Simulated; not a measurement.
# Cs2Co2Cl6, r2SCAN with spin-orbit coupling: a self-consistent calculation at fixed positions

Program: an electronic-structure code (development build), plane waves with its own PAW datasets. The cell is a known structure type with other elements put in, at an estimated volume. It was generated, and needn't be a real material.

## Input

Lengths are in Å, energies in eV and positions fractional. Keys for the starting density, mixing and convergence are left out.

```yaml
crystal:
  lattice:
    - [7.198355, 0.0, 0.0]
    - [-3.599178, 6.23396, 0.0]
    - [0.0, 0.0, 5.966675]
  atoms:
    - { symbol: Cs, position: [0.3333, 0.6667, 0.75] }
    - { symbol: Cs, position: [0.6666, 0.3333, 0.25] }
    - { symbol: Co, position: [0.0, 0.0, 0.0] }
    - { symbol: Co, position: [0.0, 0.0, 0.5] }
    - { symbol: Cl, position: [0.15346, 0.30692, 0.25] }
    - { symbol: Cl, position: [0.84654, 0.15346, 0.75] }
    - { symbol: Cl, position: [0.69308, 0.84654, 0.25] }
    - { symbol: Cl, position: [0.84654, 0.69308, 0.75] }
    - { symbol: Cl, position: [0.15346, 0.84654, 0.25] }
    - { symbol: Cl, position: [0.30692, 0.15346, 0.75] }
kpoints:
  mp_grid: { grid: [3, 3, 3], shift: [0.0, 0.0, 0.0] }
magnetization:
  noncollinear: true
  spin_orbit: true
scf:
  occupations: { method: fermi_dirac }
hamiltonian:
  pseudopotentials: { kind: paw_fr }
  xc: r2scan
basis:
  ecutwfc: 500
```

## Result

- Free energy: -28118.6755 eV per cell, -2811.8676 eV per atom (its zero depends on the PAW datasets)
- Energy extrapolated to zero smearing: -28118.5078 eV per cell
- Valence electrons: 94
- k-points at the start of the run: 8
- Spin: spinor wavefunctions, with every site's spin moment under 0.01 μB

Electrons near each atom are the smooth valence density's integral over a sphere (radii in Å: Cs 1.40, Co 1.39, Cl 1.28). The spheres may overlap, only waves up to 11 Å⁻¹ are summed, and the values aren't ionic charges.

| Atom | Electrons |
|---|---|
| Cs 1 | 6.69 |
| Cs 2 | 6.69 |
| Co 3 | 16.36 |
| Co 4 | 16.36 |
| Cl 5 | 6.24 |
| Cl 6 | 6.24 |
| Cl 7 | 6.24 |
| Cl 8 | 6.24 |
| Cl 9 | 6.24 |
| Cl 10 | 6.24 |

Long-wave Fourier components of the smooth valence density, as its integral over the cell times exp(-iG·r), in electrons:

| h k l | d, Å | Re | Im |
|---|---|---|---|
| 0 1 0 | 6.234 | 34.0 | 0.00 |
| 1 -1 0 | 6.234 | 34.0 | 0.00 |
| 1 0 0 | 6.234 | 34.0 | 0.00 |
| 0 1 1 | 4.311 | -1.63 | 0.00 |
| 0 1 -1 | 4.311 | 1.63 | 0.00 |
| 1 0 1 | 4.311 | 1.63 | 0.00 |
| 1 0 -1 | 4.311 | -1.63 | 0.00 |
| 1 -1 1 | 4.311 | -1.63 | 0.00 |
| 1 -1 -1 | 4.311 | 1.63 | 0.00 |
| 1 1 0 | 3.599 | 26.9 | 0.00 |
| 1 -2 0 | 3.599 | 26.9 | 0.00 |
| 2 -1 0 | 3.599 | 26.9 | 0.01 |
| 0 2 0 | 3.117 | 11.5 | 0.00 |
| 2 -2 0 | 3.117 | 11.5 | 0.00 |

A later search on this cell and these settings reached a lower state, so the state above isn't the ground state.
